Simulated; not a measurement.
# CaSe6Ti, PBE: a self-consistent calculation at fixed positions

Program: an electronic-structure code (development build), plane waves with its own PAW datasets. The cell is a known structure type with other elements put in, at an estimated volume. It was generated, and needn't be a real material.

## Input

Lengths are in Å, energies in eV and positions fractional. Keys for the starting density, mixing and convergence are left out.

```yaml
crystal:
  lattice:
    - [3.592159, 2.073929, 5.865969]
    - [-3.592159, 2.073929, 5.865969]
    - [-3.592159, -6.221798, 0.0]
  atoms:
    - { symbol: Ca, position: [0.0, 0.5, 0.5] }
    - { symbol: Se, position: [0.468, 0.724, 0.234] }
    - { symbol: Se, position: [0.958, 0.234, 0.724] }
    - { symbol: Se, position: [0.958, 0.234, 0.234] }
    - { symbol: Se, position: [0.532, 0.276, 0.766] }
    - { symbol: Se, position: [0.042, 0.766, 0.766] }
    - { symbol: Se, position: [0.042, 0.766, 0.276] }
    - { symbol: Ti, position: [0.0, 0.0, 0.0] }
kpoints:
  mp_grid: { grid: [4, 3, 3], shift: [0.0, 0.5, 0.5] }
magnetization:
  spin_polarized: false
scf:
  occupations: { method: fermi_dirac }
  lower_state_search: "off"
hamiltonian:
  pseudopotentials: { kind: paw }
  xc: pbe
basis:
  ecutwfc: 420
```

## Result

- Free energy: -37132.6535 eV per cell, -4641.5817 eV per atom (its zero depends on the PAW datasets)
- Energy extrapolated to zero smearing: -37132.4995 eV per cell
- Valence electrons: 118
- k-points at the start of the run: 19
- Spin: not polarised

Electrons near each atom are the smooth valence density's integral over a sphere (radii in Å: Ca 1.40, Se 1.40, Ti 1.40). The spheres may overlap, only waves up to 11 Å⁻¹ are summed, and the values aren't ionic charges.

| Atom | Electrons |
|---|---|
| Ca 1 | 8.72 |
| Se 2 | 14.90 |
| Se 3 | 14.90 |
| Se 4 | 14.90 |
| Se 5 | 14.90 |
| Se 6 | 14.90 |
| Se 7 | 14.90 |
| Ti 8 | 11.45 |

Long-wave Fourier components of the smooth valence density, as its integral over the cell times exp(-iG·r), in electrons:

| h k l | d, Å | Re | Im |
|---|---|---|---|
| 0 1 0 | 5.866 | 3.11 | 0.00 |
| 0 0 1 | 5.866 | 3.11 | 0.00 |
| 1 0 -1 | 5.866 | 3.11 | 0.00 |
| 1 1 0 | 5.866 | 32.4 | 0.00 |
| 0 1 1 | 5.080 | 43.6 | 0.00 |
| 1 1 -1 | 5.080 | 43.6 | 0.00 |
| 1 0 0 | 5.080 | 43.6 | 0.00 |
| 0 1 -1 | 3.592 | -9.10 | 0.00 |
| 1 0 -2 | 3.592 | -9.08 | 0.00 |
| 1 -1 -1 | 3.592 | -9.09 | 0.00 |
| 1 2 0 | 3.592 | -7.60 | 0.00 |
| 1 1 1 | 3.592 | -7.58 | 0.00 |
| 2 1 -1 | 3.592 | -7.58 | 0.00 |
| 1 1 -2 | 3.063 | -6.37 | 0.00 |

This state isn't known to be the ground state.
